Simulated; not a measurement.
# Au2Pd2I2, a composed functional: a self-consistent calculation at fixed positions

Program: an electronic-structure code (development build), plane waves with its own PAW datasets. The cell is a known structure type with other elements put in, at an estimated volume. It was generated, and needn't be a real material.

## Input

Lengths are in Å, energies in eV and positions fractional. Keys for the starting density, mixing and convergence are left out.

```yaml
crystal:
  lattice:
    - [3.84859955, 0.0, 0.0]
    - [0.0, 3.84859955, 0.0]
    - [0.0, 0.0, 8.82160255]
  atoms:
    - { symbol: Au, position: [0.25, 0.25, 0.13358] }
    - { symbol: Au, position: [0.75, 0.75, 0.86642] }
    - { symbol: Pd, position: [0.25, 0.75, 0.0] }
    - { symbol: Pd, position: [0.75, 0.25, 0.0] }
    - { symbol: I, position: [0.25, 0.25, 0.66586] }
    - { symbol: I, position: [0.75, 0.75, 0.33414] }
kpoints:
  mp_grid: { grid: [5, 5, 2], shift: [0.0, 0.0, 0.0] }
magnetization:
  spin_polarized: false
scf:
  occupations: { method: fermi_dirac }
  lower_state_search: "off"
hamiltonian:
  pseudopotentials: { kind: paw }
  xc: { exchange: r2scan, correlation: pbe }
basis:
  ecutwfc: 500
```

## Result

- Free energy: -55339.7758 eV per cell, -9223.2960 eV per atom (its zero depends on the PAW datasets)
- Energy extrapolated to zero smearing: -55339.7152 eV per cell
- Valence electrons: 108
- k-points at the start of the run: 12
- Spin: not polarised

Electrons near each atom are the smooth valence density's integral over a sphere (radii in Å: Au 1.40, Pd 1.40, I 1.40). The spheres may overlap, only waves up to 11 Å⁻¹ are summed, and the values aren't ionic charges.

| Atom | Electrons |
|---|---|
| Au 1 | 18.68 |
| Au 2 | 18.68 |
| Pd 3 | 18.50 |
| Pd 4 | 18.50 |
| I 5 | 15.03 |
| I 6 | 15.03 |

Long-wave Fourier components of the smooth valence density, as its integral over the cell times exp(-iG·r), in electrons:

| h k l | d, Å | Re | Im |
|---|---|---|---|
| 0 0 1 | 8.822 | 41.9 | 0.00 |
| 0 0 2 | 4.411 | 13.1 | 0.00 |
| 0 1 1 | 3.527 | 0.10 | 0.00 |
| 0 1 -1 | 3.527 | -0.10 | 0.00 |
| 1 0 1 | 3.527 | 0.10 | 0.00 |
| 1 0 -1 | 3.527 | -0.10 | 0.00 |
| 0 0 3 | 2.941 | 24.3 | 0.00 |
| 0 1 2 | 2.900 | -39.7 | 0.00 |
| 0 1 -2 | 2.900 | 39.7 | 0.00 |
| 1 0 2 | 2.900 | -39.7 | 0.00 |
| 1 0 -2 | 2.900 | 39.7 | 0.00 |
| 1 1 0 | 2.721 | -18.2 | 0.00 |
| 1 -1 0 | 2.721 | 18.2 | 0.00 |
| 1 1 1 | 2.600 | 15.8 | 0.00 |

This state isn't known to be the ground state.
